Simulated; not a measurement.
# Sn4Sr2Cu2, r2SCAN: a self-consistent calculation at fixed positions

Program: an electronic-structure code (development build), plane waves with its own PAW datasets. The cell is strained, with displaced atoms. It was generated, and needn't be a real material.

## Input

Lengths are in Å, energies in eV and positions fractional. Keys for the starting density, mixing and convergence are left out.

```yaml
crystal:
  lattice:
    - [4.550942, -0.008222, -0.012068]
    - [2.293058, -9.647686, 0.0125]
    - [0.011936, 0.00857, -4.386177]
  atoms:
    - { symbol: Sn, position: [0.046041, 0.912081, 0.754255] }
    - { symbol: Sn, position: [0.968747, 0.096039, 0.251351] }
    - { symbol: Sr, position: [0.419502, 0.227098, 0.753319] }
    - { symbol: Sr, position: [0.592835, 0.786802, 0.274279] }
    - { symbol: Sn, position: [0.745328, 0.497159, 0.748954] }
    - { symbol: Sn, position: [0.249702, 0.493846, 0.244057] }
    - { symbol: Cu, position: [0.1707, 0.65662, 0.753478] }
    - { symbol: Cu, position: [0.844611, 0.349415, 0.255446] }
kpoints:
  mp_grid: { grid: [4, 2, 4], shift: [0.5, 0.0, 0.5] }
magnetization:
  spin_polarized: false
scf:
  occupations: { method: fermi_dirac, width: 0.0977 }
  lower_state_search: "off"
hamiltonian:
  pseudopotentials: { kind: paw }
  xc: r2scan
basis:
  ecutwfc: 500
```

## Result

- Free energy: -44530.6802 eV per cell, -5566.3350 eV per atom (its zero depends on the PAW datasets)
- Energy extrapolated to zero smearing: -44530.6348 eV per cell
- Valence electrons: 114
- k-points at the start of the run: 16
- Spin: not polarised

Electrons near each atom are the smooth valence density's integral over a sphere (radii in Å: Sn 1.40, Sr 1.40, Cu 1.40). The spheres may overlap, only waves up to 11 Å⁻¹ are summed, and the values aren't ionic charges.

| Atom | Electrons |
|---|---|
| Sn 1 | 12.40 |
| Sn 2 | 12.40 |
| Sr 3 | 8.06 |
| Sr 4 | 8.03 |
| Sn 5 | 12.38 |
| Sn 6 | 12.39 |
| Cu 7 | 18.65 |
| Cu 8 | 18.78 |

Long-wave Fourier components of the smooth valence density, as its integral over the cell times exp(-iG·r), in electrons:

| h k l | d, Å | Re | Im |
|---|---|---|---|
| 0 1 0 | 9.643 | -21.9 | -1.06 |
| 0 2 0 | 4.822 | 6.02 | 2.39 |
| 1 1 0 | 4.433 | 24.8 | -1.61 |
| 1 0 0 | 4.426 | 26.3 | -1.37 |
| 0 0 1 | 4.386 | -0.56 | 0.10 |
| 0 1 -1 | 3.998 | 25.8 | -0.37 |
| 0 1 1 | 3.987 | -26.3 | 0.15 |
| 1 2 0 | 3.721 | -12.4 | 0.67 |
| 1 -1 0 | 3.708 | -14.2 | 0.65 |
| 0 2 -1 | 3.251 | -15.3 | -0.26 |
| 0 2 1 | 3.238 | 17.2 | -1.46 |
| 0 3 0 | 3.215 | 4.05 | -2.21 |
| 1 0 1 | 3.125 | 17.9 | -3.54 |
| 1 1 1 | 3.125 | -22.2 | 5.32 |

This state isn't known to be the ground state.
